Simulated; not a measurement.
# OsTe, r2SCAN +U: a self-consistent calculation at fixed positions

Program: an electronic-structure code (development build), plane waves with its own PAW datasets. The cell is a known structure type with other elements put in, then strained and with its atoms displaced. It was generated, and needn't be a real material.

## Input

Lengths are in Å, energies in eV and positions fractional. Keys for the starting density, mixing and convergence are left out.

```yaml
crystal:
  lattice:
    - [-0.039215, 3.040501, 2.943928]
    - [2.945576, 0.004827, 2.899886]
    - [2.962653, 3.013536, -0.012251]
  atoms:
    - { symbol: Os, position: [0.972534, 0.091223, 0.91464] }
    - { symbol: Te, position: [0.521793, 0.540359, 0.521791] }
kpoints:
  mp_grid: { grid: [5, 5, 5], shift: [0.0, 0.0, 0.5] }
magnetization:
  spin_polarized: false
scf:
  occupations: { method: fermi_dirac }
  lower_state_search: "off"
hamiltonian:
  pseudopotentials: { kind: paw }
  xc: r2scan
  hubbard:
    projectors: all-electron-ortho-atomic
    sites: [{ species: Os, l: d, u_eff: 2.23 }]
basis:
  ecutwfc: 500
```

## Result

- Free energy: -18387.9730 eV per cell, -9193.9865 eV per atom (its zero depends on the PAW datasets)
- Energy extrapolated to zero smearing: -18387.9690 eV per cell
- Valence electrons: 32
- k-points at the start of the run: 63
- Spin: not polarised

Electrons near each atom are the smooth valence density's integral over a sphere (radii in Å: Os 1.40, Te 1.40). The spheres may overlap, only waves up to 11 Å⁻¹ are summed, and the values aren't ionic charges.

| Atom | Electrons |
|---|---|
| Os 1 | 14.57 |
| Te 2 | 14.09 |

Eigenvalues of the Hubbard occupation matrices (for one spin):

- Os 1 5d: 0.39 0.41 0.93 0.93 0.96

Long-wave Fourier components of the smooth valence density, as its integral over the cell times exp(-iG·r), in electrons:

| h k l | d, Å | Re | Im |
|---|---|---|---|
| 1 0 0 | 3.478 | -0.11 | 3.28 |
| 0 0 1 | 3.436 | -1.51 | 6.81 |
| 1 1 1 | 3.416 | 1.20 | 6.74 |
| 0 1 0 | 3.409 | -1.41 | -3.02 |
| 1 0 1 | 3.024 | 16.0 | 3.55 |
| 0 1 1 | 2.973 | 17.5 | -3.80 |
| 1 1 0 | 2.928 | 16.5 | -6.89 |
| 1 -1 0 | 2.128 | 10.7 | 4.74 |
| 2 1 1 | 2.115 | 10.5 | -2.18 |
| 1 1 2 | 2.113 | 9.48 | -0.36 |
| 1 0 -1 | 2.106 | 11.7 | -2.04 |
| 0 1 -1 | 2.092 | 8.76 | -5.79 |
| 1 2 1 | 2.067 | 9.44 | -6.72 |
| 2 0 1 | 1.828 | -2.02 | 5.26 |

This state isn't known to be the ground state.
